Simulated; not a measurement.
# Be5Cu5, r2SCAN: a self-consistent calculation at fixed positions

Program: an electronic-structure code (development build), plane waves with its own PAW datasets. The cell is a slab in vacuum. It was generated, and needn't be a real material.

## Input

Lengths are in Å, energies in eV and positions fractional. Keys for the starting density, mixing and convergence are left out.

```yaml
crystal:
  lattice:
    - [2.640031, 0.0, 0.0]
    - [-0.015328, -2.729759, 0.0]
    - [0.0, 0.0, 29.41299518]
  atoms:
    - { symbol: Be, position: [0.970193, 0.918876, 0.28898791] }
    - { symbol: Be, position: [0.869273, 0.102272, 0.39708819] }
    - { symbol: Be, position: [0.053441, 0.968776, 0.47995916] }
    - { symbol: Be, position: [0.946481, 0.965024, 0.56740066] }
    - { symbol: Be, position: [0.983222, 0.95639, 0.66595495] }
    - { symbol: Cu, position: [0.408569, 0.471221, 0.3372643] }
    - { symbol: Cu, position: [0.447523, 0.486533, 0.43541147] }
    - { symbol: Cu, position: [0.541515, 0.416438, 0.53174726] }
    - { symbol: Cu, position: [0.573589, 0.46559, 0.63183498] }
    - { symbol: Cu, position: [0.608289, 0.515211, 0.71101209] }
kpoints:
  mp_grid: { grid: [7, 7, 1], shift: [0.5, 0.0, 0.0] }
magnetization:
  spin_polarized: false
scf:
  occupations: { method: fermi_dirac }
  lower_state_search: "off"
hamiltonian:
  pseudopotentials: { kind: paw }
  xc: r2scan
efield:
  axis: 3
  dipole_correction: true
basis:
  ecutwfc: 500
```

## Result

- Free energy: -33619.3998 eV per cell, -3361.9400 eV per atom (its zero depends on the PAW datasets)
- Energy extrapolated to zero smearing: -33619.3569 eV per cell
- Valence electrons: 105
- k-points at the start of the run: 25
- Spin: not polarised

Electrons near each atom are the smooth valence density's integral over a sphere (radii in Å: Be 1.31, Cu 1.40). The spheres may overlap, only waves up to 11 Å⁻¹ are summed, and the values aren't ionic charges.

| Atom | Electrons |
|---|---|
| Be 1 | 1.61 |
| Be 2 | 2.41 |
| Be 3 | 2.20 |
| Be 4 | 2.36 |
| Be 5 | 2.78 |
| Cu 6 | 18.73 |
| Cu 7 | 19.20 |
| Cu 8 | 19.11 |
| Cu 9 | 19.06 |
| Cu 10 | 18.67 |

Long-wave Fourier components of the smooth valence density, as the integral over the cell of the density times exp(-iG·r), in electrons:

| h k l | d, Å | Re | Im |
|---|---|---|---|
| 0 0 1 | 29.413 | -70.0 | 11.6 |
| 0 0 2 | 14.707 | 4.49 | -4.38 |
| 0 0 3 | 9.804 | 25.2 | -10.0 |
| 0 0 4 | 7.353 | -6.75 | 8.60 |
| 0 0 5 | 5.883 | -16.7 | 5.12 |
| 0 0 6 | 4.902 | 12.9 | -7.22 |
| 0 0 7 | 4.202 | 5.07 | -5.38 |
| 0 0 8 | 3.677 | -13.3 | 5.32 |
| 0 0 9 | 3.268 | 13.2 | 23.5 |
| 0 0 10 | 2.941 | -19.0 | -55.5 |
| 0 1 0 | 2.730 | -65.1 | -12.2 |
| 0 1 1 | 2.718 | 42.3 | 2.37 |
| 0 1 -1 | 2.718 | 43.3 | 19.4 |
| 0 1 2 | 2.684 | -2.26 | -4.75 |

This state isn't known to be the ground state.
